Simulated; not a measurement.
# Lu4Ru4B8, PBE: a self-consistent calculation at fixed positions

Program: an electronic-structure code (development build), plane waves with its own PAW datasets. The cell is strained, with displaced atoms. It was generated, and needn't be a real material.

## Input

Lengths are in Å, energies in eV and positions fractional. Keys for the starting density, mixing and convergence are left out.

```yaml
crystal:
  lattice:
    - [5.962403, 0.000237, -0.000891]
    - [0.000213, 5.365597, -0.000675]
    - [-0.000963, -0.000811, 6.449584]
  atoms:
    - { symbol: Lu, position: [0.01637, 0.240124, 0.158339] }
    - { symbol: Lu, position: [0.492166, 0.742692, 0.65059] }
    - { symbol: Lu, position: [0.528104, 0.225172, 0.343501] }
    - { symbol: Lu, position: [0.983057, 0.771126, 0.824075] }
    - { symbol: Ru, position: [0.166576, 0.282178, 0.668517] }
    - { symbol: Ru, position: [0.318704, 0.728456, 0.17233] }
    - { symbol: Ru, position: [0.709754, 0.250758, 0.824485] }
    - { symbol: Ru, position: [0.829405, 0.739864, 0.308337] }
    - { symbol: B, position: [0.358282, 0.062602, 0.976999] }
    - { symbol: B, position: [0.125763, 0.901551, 0.460569] }
    - { symbol: B, position: [0.849917, 0.434174, 0.536723] }
    - { symbol: B, position: [0.627506, 0.552636, 0.039644] }
    - { symbol: B, position: [0.664263, 0.916047, 0.047263] }
    - { symbol: B, position: [0.846298, 0.109541, 0.531785] }
    - { symbol: B, position: [0.152878, 0.568529, 0.48039] }
    - { symbol: B, position: [0.358967, 0.415156, 0.951293] }
kpoints:
  mp_grid: { grid: [3, 4, 3], shift: [0.0, 0.5, 0.0] }
magnetization:
  spin_polarized: false
scf:
  occupations: { method: fermi_dirac }
  lower_state_search: "off"
hamiltonian:
  pseudopotentials: { kind: paw }
  xc: pbe
basis:
  ecutwfc: 420
```

## Result

- Free energy: -83699.7351 eV per cell, -5231.2334 eV per atom (its zero depends on the PAW datasets)
- Energy extrapolated to zero smearing: -83699.6003 eV per cell
- Valence electrons: 188
- k-points at the start of the run: 18
- Spin: not polarised

Electrons near each atom are the smooth valence density's integral over a sphere (radii in Å: Lu 1.40, Ru 1.40, B 1.15). The spheres may overlap, only waves up to 11 Å⁻¹ are summed, and the values aren't ionic charges.

| Atom | Electrons |
|---|---|
| Lu 1 | 23.04 |
| Lu 2 | 22.99 |
| Lu 3 | 23.07 |
| Lu 4 | 23.05 |
| Ru 5 | 15.46 |
| Ru 6 | 15.30 |
| Ru 7 | 15.36 |
| Ru 8 | 15.37 |
| B 9 | 2.81 |
| B 10 | 2.94 |
| B 11 | 3.15 |
| B 12 | 2.99 |
| B 13 | 2.92 |
| B 14 | 3.10 |
| B 15 | 3.21 |
| B 16 | 2.97 |

Long-wave Fourier components of the smooth valence density, as its integral over the cell times exp(-iG·r), in electrons:

| h k l | d, Å | Re | Im |
|---|---|---|---|
| 0 0 1 | 6.450 | -2.41 | -0.08 |
| 1 0 0 | 5.962 | 4.43 | 4.24 |
| 0 1 0 | 5.366 | 0.52 | -0.06 |
| 1 0 -1 | 4.379 | 25.1 | -3.38 |
| 1 0 1 | 4.378 | 23.7 | 2.85 |
| 0 1 -1 | 4.125 | 24.4 | 1.52 |
| 0 1 1 | 4.124 | -20.7 | -3.77 |
| 1 1 0 | 3.989 | 3.64 | 1.23 |
| 1 -1 0 | 3.988 | -1.44 | 6.23 |
| 1 1 -1 | 3.393 | 11.9 | -4.21 |
| 1 -1 -1 | 3.392 | -1.65 | -2.80 |
| 1 -1 1 | 3.392 | -6.27 | 3.87 |
| 1 1 1 | 3.392 | 12.3 | 1.00 |
| 0 0 2 | 3.225 | -44.4 | -5.11 |

This state isn't known to be the ground state.
